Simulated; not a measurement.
# Li2Br2, PBE: a self-consistent calculation at fixed positions

Program: an electronic-structure code (development build), plane waves with its own PAW datasets. The cell is a crystal's, with a point defect. It was generated, and needn't be a real material.

## Input

Lengths are in Å, energies in eV and positions fractional. Keys for the starting density, mixing and convergence are left out.

```yaml
crystal:
  lattice:
    - [-2.779448, -0.060795, 2.715968]
    - [2.738119, 0.077716, 2.674639]
    - [0.138511, 5.500596, 0.016921]
  atoms:
    - { symbol: Li, position: [0.024675, 0.975326, 0.96492] }
    - { symbol: Br, position: [0.566916, 0.482758, 0.488745] }
    - { symbol: Li, position: [0.026345, 0.028794, 0.554037] }
    - { symbol: Br, position: [0.598255, 0.456092, 0.005096] }
kpoints:
  mp_grid: { grid: [5, 5, 4], shift: [0.0, 0.5, 0.0] }
magnetization:
  spin_polarized: false
scf:
  occupations: { method: fermi_dirac }
  lower_state_search: "off"
hamiltonian:
  pseudopotentials: { kind: paw }
  xc: pbe
basis:
  ecutwfc: 420
```

## Result

- Free energy: -5977.8937 eV per cell, -1494.4734 eV per atom (its zero depends on the PAW datasets)
- Energy extrapolated to zero smearing: -5977.8727 eV per cell
- Valence electrons: 20
- k-points at the start of the run: 51
- Spin: not polarised

Electrons near each atom are the smooth valence density's integral over a sphere (radii in Å: Li 1.40, Br 1.40). The spheres may overlap, only waves up to 11 Å⁻¹ are summed, and the values aren't ionic charges.

| Atom | Electrons |
|---|---|
| Li 1 | 2.56 |
| Br 2 | 6.20 |
| Li 3 | 2.53 |
| Br 4 | 6.20 |

Long-wave Fourier components of the smooth valence density, as its integral over the cell times exp(-iG·r), in electrons:

| h k l | d, Å | Re | Im |
|---|---|---|---|
| 0 0 1 | 5.495 | 0.08 | 0.78 |
| 1 0 0 | 3.884 | -3.27 | 3.58 |
| 0 1 0 | 3.824 | -4.16 | -1.67 |
| 1 0 -1 | 3.218 | 0.10 | -0.70 |
| 0 1 1 | 3.199 | 0.18 | 1.38 |
| 1 0 1 | 3.127 | 0.69 | 1.85 |
| 0 1 -1 | 3.082 | 0.16 | -1.20 |
| 1 -1 0 | 2.756 | 6.87 | -3.51 |
| 0 0 2 | 2.748 | 7.86 | -0.17 |
| 1 1 0 | 2.695 | 7.54 | -2.01 |
| 1 -1 -1 | 2.515 | -0.46 | -1.80 |
| 1 1 1 | 2.426 | 0.26 | 1.19 |
| 1 -1 1 | 2.415 | -0.42 | -0.22 |
| 1 1 -1 | 2.413 | 0.00 | -0.23 |

This state isn't known to be the ground state.
